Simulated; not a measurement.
# Ir4As8, a composed functional: a self-consistent calculation at fixed positions

Program: an electronic-structure code (development build), plane waves with its own PAW datasets. The cell is strained, with displaced atoms. It was generated, and needn't be a real material.

## Input

Lengths are in Å, energies in eV and positions fractional. Keys for the starting density, mixing and convergence are left out.

```yaml
crystal:
  lattice:
    - [6.018381, -0.158452, 0.006205]
    - [-0.158891, 6.11709, 0.157387]
    - [-2.405437, 0.210219, 5.873957]
  atoms:
    - { symbol: Ir, position: [0.264815, 0.002173, 0.275273] }
    - { symbol: Ir, position: [0.70092, 0.467359, 0.22948] }
    - { symbol: Ir, position: [0.723378, 0.003886, 0.701552] }
    - { symbol: Ir, position: [0.296365, 0.46524, 0.823375] }
    - { symbol: As, position: [0.320854, 0.3471, 0.191483] }
    - { symbol: As, position: [0.674771, 0.876368, 0.317393] }
    - { symbol: As, position: [0.661907, 0.651426, 0.796041] }
    - { symbol: As, position: [0.34176, 0.138749, 0.66395] }
    - { symbol: As, position: [0.209773, 0.639159, 0.433361] }
    - { symbol: As, position: [0.870091, 0.141408, 0.161229] }
    - { symbol: As, position: [0.832418, 0.376372, 0.632322] }
    - { symbol: As, position: [0.154282, 0.876275, 0.861381] }
kpoints:
  mp_grid: { grid: [3, 3, 3], shift: [0.5, 0.5, 0.0] }
magnetization:
  spin_polarized: false
scf:
  occupations: { method: fermi_dirac }
  lower_state_search: "off"
hamiltonian:
  pseudopotentials: { kind: paw }
  xc:
    exchange: { pbe: { weight: 1.0, kappa: 0.566, mu: 0.2323 } }
    correlation: lyp
basis:
  ecutwfc: 420
```

## Result

- Free energy: -86575.0381 eV per cell, -7214.5865 eV per atom (its zero depends on the PAW datasets)
- Energy extrapolated to zero smearing: -86575.0077 eV per cell
- Valence electrons: 188
- k-points at the start of the run: 14
- Spin: not polarised

Electrons near each atom are the smooth valence density's integral over a sphere (radii in Å: Ir 1.40, As 1.40). The spheres may overlap, only waves up to 11 Å⁻¹ are summed, and the values aren't ionic charges.

| Atom | Electrons |
|---|---|
| Ir 1 | 16.45 |
| Ir 2 | 16.19 |
| Ir 3 | 16.34 |
| Ir 4 | 16.25 |
| As 5 | 14.89 |
| As 6 | 14.26 |
| As 7 | 14.44 |
| As 8 | 14.44 |
| As 9 | 14.14 |
| As 10 | 14.38 |
| As 11 | 14.38 |
| As 12 | 14.12 |

Long-wave Fourier components of the smooth valence density, as its integral over the cell times exp(-iG·r), in electrons:

| h k l | d, Å | Re | Im |
|---|---|---|---|
| 0 1 0 | 6.105 | 3.18 | -7.85 |
| 0 0 1 | 5.871 | -7.46 | 0.98 |
| 1 0 0 | 5.570 | -11.7 | -2.72 |
| 1 0 -1 | 5.115 | 3.34 | -3.66 |
| 0 1 1 | 4.343 | -10.1 | -6.93 |
| 1 -1 0 | 4.176 | 8.82 | 1.31 |
| 0 1 -1 | 4.128 | 4.65 | 0.47 |
| 1 -1 -1 | 4.065 | 24.0 | 0.70 |
| 1 1 0 | 4.056 | 3.92 | -1.67 |
| 1 1 -1 | 3.790 | 21.6 | 5.19 |
| 1 0 1 | 3.445 | 1.94 | -4.19 |
| 1 0 -2 | 3.127 | -7.42 | -10.7 |
| 0 2 0 | 3.053 | 26.9 | 8.04 |
| 1 1 1 | 3.015 | 7.91 | -5.73 |

This state isn't known to be the ground state.
